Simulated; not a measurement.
# CdTb, PBE +U with spin-orbit coupling: a self-consistent calculation at fixed positions

Program: an electronic-structure code (development build), plane waves with its own PAW datasets. The cell is a known structure type with other elements put in, then strained and with its atoms displaced. It was generated, and needn't be a real material.

## Input

Lengths are in Å, energies in eV and positions fractional. Keys for the starting density, mixing and convergence are left out.

```yaml
crystal:
  lattice:
    - [3.726055, 0.012664, -0.050844]
    - [0.012664, 3.7326, 0.115674]
    - [-0.050844, 0.115674, 3.747897]
  atoms:
    - { symbol: Cd, position: [0.988754, 0.986506, 0.959607] }
    - { symbol: Tb, position: [0.523851, 0.529697, 0.522857] }
kpoints:
  mp_grid: { grid: [5, 5, 5], shift: [0.5, 0.5, 0.5] }
magnetization:
  noncollinear: true
  spin_orbit: true
scf:
  occupations: { method: fermi_dirac }
hamiltonian:
  pseudopotentials: { kind: paw_fr }
  xc: pbe
  hubbard:
    projectors: all-electron-ortho-atomic
    sites: [{ species: Cd, l: d, u_eff: 7.14 }]
basis:
  ecutwfc: 420
```

## Result

- Free energy: -18208.3446 eV per cell, -9104.1723 eV per atom (its zero depends on the PAW datasets)
- Energy extrapolated to zero smearing: -18208.1026 eV per cell
- Valence electrons: 39
- k-points at the start of the run: 63
- Spin: spinor wavefunctions, with every site's spin moment under 0.01 μB

Electrons near each atom are the smooth valence density's integral over a sphere (radii in Å: Cd 1.40, Tb 1.40). The spheres may overlap, only waves up to 11 Å⁻¹ are summed, and the values aren't ionic charges.

| Atom | Electrons |
|---|---|
| Cd 1 | 18.89 |
| Tb 2 | 16.86 |

Eigenvalues of the Hubbard occupation matrices (spin and orbital together):

- Cd 1 4d: 0.99 0.99 0.99 0.99 0.99 0.99 1.00 1.00 1.00 1.00

Long-wave Fourier components of the smooth valence density, as its integral over the cell times exp(-iG·r), in electrons:

| h k l | d, Å | Re | Im |
|---|---|---|---|
| 0 0 1 | 3.741 | 1.55 | 5.80 |
| 0 1 0 | 3.727 | 2.08 | 3.80 |
| 1 0 0 | 3.725 | 2.02 | 3.10 |
| 0 1 1 | 2.726 | 22.0 | 0.68 |
| 1 0 -1 | 2.677 | 22.7 | -2.31 |
| 1 1 0 | 2.645 | 22.0 | -1.57 |
| 1 -1 0 | 2.624 | 22.6 | 0.22 |
| 1 0 1 | 2.604 | 21.3 | 0.86 |
| 0 1 -1 | 2.562 | 21.9 | -2.44 |
| 1 -1 -1 | 2.215 | 1.21 | -4.32 |
| 1 1 1 | 2.185 | 1.56 | 8.09 |
| 1 1 -1 | 2.136 | 1.52 | 0.66 |
| 1 -1 1 | 2.087 | 1.17 | 3.18 |
| 0 0 2 | 1.871 | 14.1 | 2.11 |

A later search on this cell and these settings reached a state 1957 meV per atom lower, so the state above isn't the ground state. An open f shell has many self-consistent states, and a run often ends in a higher one.
